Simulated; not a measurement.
# CrCl3Cs, PBE +U: a self-consistent calculation at fixed positions

Program: an electronic-structure code (development build), plane waves with its own PAW datasets. The cell is a known structure type with other elements put in, at an estimated volume. It was generated, and needn't be a real material.

## Input

Lengths are in Å, energies in eV and positions fractional. Keys for the starting density, mixing and convergence are left out.

```yaml
crystal:
  lattice:
    - [5.01160545, 0.0, 0.0]
    - [0.0, 5.01160545, 0.0]
    - [0.0, 0.0, 5.01160545]
  atoms:
    - { symbol: Cr, position: [0.0, 0.0, 0.0], spin: 4.0 }
    - { symbol: Cl, position: [0.5, 0.0, 0.0] }
    - { symbol: Cl, position: [0.0, 0.5, 0.0] }
    - { symbol: Cl, position: [0.0, 0.0, 0.5] }
    - { symbol: Cs, position: [0.5, 0.5, 0.5] }
kpoints:
  mp_grid: { grid: [4, 4, 4], shift: [0.5, 0.5, 0.5] }
magnetization:
  spin_polarized: true
scf:
  occupations: { method: fermi_dirac }
hamiltonian:
  pseudopotentials: { kind: paw }
  xc: pbe
  hubbard:
    projectors: all-electron-ortho-atomic
    sites: [{ species: Cr, l: d, u_eff: 3.61 }]
basis:
  ecutwfc: 420
```

## Result

- Free energy: -12292.5289 eV per cell, -2458.5058 eV per atom (its zero depends on the PAW datasets)
- Energy extrapolated to zero smearing: -12292.5188 eV per cell
- Valence electrons: 44
- k-points at the start of the run: 4
- Spin: collinear
- Total spin moment of the cell: about 4.0 μB

Electrons near each atom are the smooth valence density's integral over a sphere (radii in Å: Cr 1.40, Cl 1.28, Cs 1.40). The spheres may overlap, only waves up to 11 Å⁻¹ are summed, and the values aren't ionic charges. The spin moments are the program's own, from other spheres that don't overlap.

| Atom | Electrons | Spin moment, μB |
|---|---|---|
| Cr 1 | 12.96 | 3.62 |
| Cl 2 | 6.27 | -0.04 |
| Cl 3 | 6.27 | -0.04 |
| Cl 4 | 6.27 | -0.04 |
| Cs 5 | 6.71 | 0.00 |

Eigenvalues of the Hubbard occupation matrices (spin up; spin down):

- Cr 1 3d: 0.68 0.68 0.99 0.99 0.99; 0.04 0.04 0.04 0.10 0.10

Long-wave Fourier components of the smooth valence density, as its integral over the cell times exp(-iG·r), in electrons:

| h k l | d, Å | Re | Im |
|---|---|---|---|
| 0 0 1 | 5.012 | 11.4 | 0.00 |
| 0 1 0 | 5.012 | 11.4 | 0.00 |
| 1 0 0 | 5.012 | 11.4 | 0.00 |
| 0 1 1 | 3.544 | 9.87 | 0.00 |
| 0 1 -1 | 3.544 | 9.87 | 0.00 |
| 1 0 1 | 3.544 | 9.87 | 0.00 |
| 1 0 -1 | 3.544 | 9.87 | 0.00 |
| 1 1 0 | 3.544 | 9.87 | 0.00 |
| 1 -1 0 | 3.544 | 9.87 | 0.00 |
| 1 1 1 | 2.893 | -3.67 | 0.00 |
| 1 1 -1 | 2.893 | -3.67 | 0.00 |
| 1 -1 1 | 2.893 | -3.67 | 0.00 |
| 1 -1 -1 | 2.893 | -3.67 | 0.00 |
| 0 0 2 | 2.506 | 17.9 | 0.00 |

This state isn't known to be the ground state.
